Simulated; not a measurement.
# Cu6As6Sr, r2SCAN: a self-consistent calculation at fixed positions

Program: an electronic-structure code (development build), plane waves with its own PAW datasets. The system is an isolated atom, molecule or cluster in a periodic box.

## Input

Lengths are in Å, energies in eV and positions fractional. Keys for the starting density, mixing and convergence are left out.

```yaml
crystal:
  lattice:
    - [16.395962, 0.0, 0.0]
    - [0.0, 15.351652, 0.0]
    - [0.0, 0.0, 16.506851]
  atoms:
    - { symbol: Cu, position: [0.612500513, 0.328157923, 0.528881137], spin: 1 }
    - { symbol: Cu, position: [0.521205093, 0.501136182, 0.305192436], spin: 1 }
    - { symbol: As, position: [0.445298926, 0.372418727, 0.356645256] }
    - { symbol: As, position: [0.692743485, 0.459783777, 0.477577155] }
    - { symbol: Cu, position: [0.336498496, 0.391055257, 0.465181205], spin: 1 }
    - { symbol: As, position: [0.502540489, 0.351924394, 0.637126626] }
    - { symbol: Cu, position: [0.666115058, 0.610439234, 0.531142063], spin: 1 }
    - { symbol: As, position: [0.494742401, 0.651879175, 0.361731573] }
    - { symbol: Sr, position: [0.499090445, 0.505869943, 0.501987348] }
    - { symbol: Cu, position: [0.479536878, 0.50292908, 0.694807564], spin: 1 }
    - { symbol: Cu, position: [0.387215827, 0.671842077, 0.470303409], spin: 1 }
    - { symbol: As, position: [0.307256515, 0.544345799, 0.525533899] }
    - { symbol: As, position: [0.555578553, 0.635288012, 0.643173083] }
kpoints:
  mp_grid: { grid: [1, 1, 1], shift: [0.0, 0.0, 0.0] }
magnetization:
  spin_polarized: true
scf:
  occupations: { method: fermi_dirac }
hamiltonian:
  pseudopotentials: { kind: paw }
  xc: r2scan
basis:
  ecutwfc: 500
```

## Result

- Free energy: -72514.2500 eV per cell, -5578.0192 eV per atom (its zero depends on the PAW datasets)
- Energy extrapolated to zero smearing: -72514.2011 eV per cell
- Valence electrons: 214
- k-points at the start of the run: 1
- Spin: collinear

Electrons near each atom are the smooth valence density's integral over a sphere (radii in Å: Cu 1.40, As 1.40, Sr 1.40). The spheres may overlap, only waves up to 11 Å⁻¹ are summed, and the values aren't ionic charges. The spin moments are the program's own, from other spheres that don't overlap.

| Atom | Electrons | Spin moment, μB |
|---|---|---|
| Cu 1 | 18.12 | 0.14 |
| Cu 2 | 18.17 | -0.15 |
| As 3 | 13.77 | -0.54 |
| As 4 | 13.76 | 0.56 |
| Cu 5 | 18.12 | -0.13 |
| As 6 | 13.76 | 0.58 |
| Cu 7 | 18.13 | 0.14 |
| As 8 | 13.77 | -0.57 |
| Sr 9 | 8.06 | 0.00 |
| Cu 10 | 18.16 | 0.15 |
| Cu 11 | 18.17 | -0.15 |
| As 12 | 13.76 | -0.57 |
| As 13 | 13.75 | 0.57 |

Long-wave Fourier components of the smooth valence density, as its integral over the cell times exp(-iG·r), in electrons:

| h k l | d, Å | Re | Im |
|---|---|---|---|
| 0 0 1 | 16.507 | -163 | -0.19 |
| 1 0 0 | 16.396 | -162 | -0.02 |
| 0 1 0 | 15.352 | -159 | 2.04 |
| 1 0 1 | 11.633 | 104 | 0.08 |
| 1 0 -1 | 11.633 | 125 | -0.32 |
| 0 1 1 | 11.242 | 119 | -1.15 |
| 0 1 -1 | 11.242 | 117 | -1.66 |
| 1 1 0 | 11.206 | 121 | -1.33 |
| 1 -1 0 | 11.206 | 118 | 1.58 |
| 1 1 1 | 9.272 | -83.6 | 0.60 |
| 1 1 -1 | 9.272 | -84.9 | 1.15 |
| 1 -1 1 | 9.272 | -68.5 | -1.07 |
| 1 -1 -1 | 9.272 | -84.1 | -0.59 |
| 0 0 2 | 8.253 | 63.8 | 0.15 |

This state isn't known to be the ground state.
